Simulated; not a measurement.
# YTiO3, revPBE with spin-orbit coupling: a self-consistent calculation at fixed positions

Program: an electronic-structure code (development build), plane waves with its own PAW datasets. The cell is a known structure type with other elements put in, at an estimated volume. It was generated, and needn't be a real material.

## Input

Lengths are in Å, energies in eV and positions fractional. Keys for the starting density, mixing and convergence are left out.

```yaml
crystal:
  lattice:
    - [3.78147813, 0.0, 0.0]
    - [0.0, 3.78147813, 0.0]
    - [0.0, 0.0, 3.78147813]
  atoms:
    - { symbol: "Y", position: [0.0, 0.0, 0.0] }
    - { symbol: Ti, position: [0.5, 0.5, 0.5], spin: 1, spin_axis: [0.0, 0.0, 1.0] }
    - { symbol: O, position: [0.5, 0.5, 0.0] }
    - { symbol: O, position: [0.0, 0.5, 0.5] }
    - { symbol: O, position: [0.5, 0.0, 0.5] }
kpoints:
  mp_grid: { grid: [5, 5, 5], shift: [0.5, 0.5, 0.5] }
magnetization:
  noncollinear: true
  spin_orbit: true
scf:
  occupations: { method: fermi_dirac }
hamiltonian:
  pseudopotentials: { kind: paw_fr }
  xc: revpbe
basis:
  ecutwfc: 420
```

## Result

- Free energy: -8070.0196 eV per cell, -1614.0039 eV per atom (its zero depends on the PAW datasets)
- Energy extrapolated to zero smearing: -8069.9921 eV per cell
- Valence electrons: 41
- k-points at the start of the run: 18
- Spin: spinor wavefunctions, with every site's spin moment under 0.01 μB

Electrons near each atom are the smooth valence density's integral over a sphere (radii in Å: Y 1.40, Ti 1.40, O 0.95). The spheres may overlap, only waves up to 11 Å⁻¹ are summed, and the values aren't ionic charges.

| Atom | Electrons |
|---|---|
| Y 1 | 8.73 |
| Ti 2 | 12.93 |
| O 3 | 5.82 |
| O 4 | 5.82 |
| O 5 | 5.82 |

Long-wave Fourier components of the smooth valence density, as the integral over the cell of the density times exp(-iG·r), in electrons:

| h k l | d, Å | Re | Im |
|---|---|---|---|
| 0 0 1 | 3.781 | -7.07 | 0.00 |
| 0 1 0 | 3.781 | -7.07 | 0.00 |
| 1 0 0 | 3.781 | -7.07 | 0.00 |
| 0 1 1 | 2.674 | 7.01 | 0.00 |
| 0 1 -1 | 2.674 | 7.01 | 0.00 |
| 1 0 1 | 2.674 | 7.01 | 0.00 |
| 1 0 -1 | 2.674 | 7.01 | 0.00 |
| 1 1 0 | 2.674 | 7.01 | 0.00 |
| 1 -1 0 | 2.674 | 7.01 | 0.00 |
| 1 1 1 | 2.183 | 8.23 | 0.00 |
| 1 1 -1 | 2.183 | 8.23 | 0.00 |
| 1 -1 1 | 2.183 | 8.23 | 0.00 |
| 1 -1 -1 | 2.183 | 8.23 | 0.00 |
| 0 0 2 | 1.891 | 15.4 | 0.00 |

This state isn't known to be the ground state.
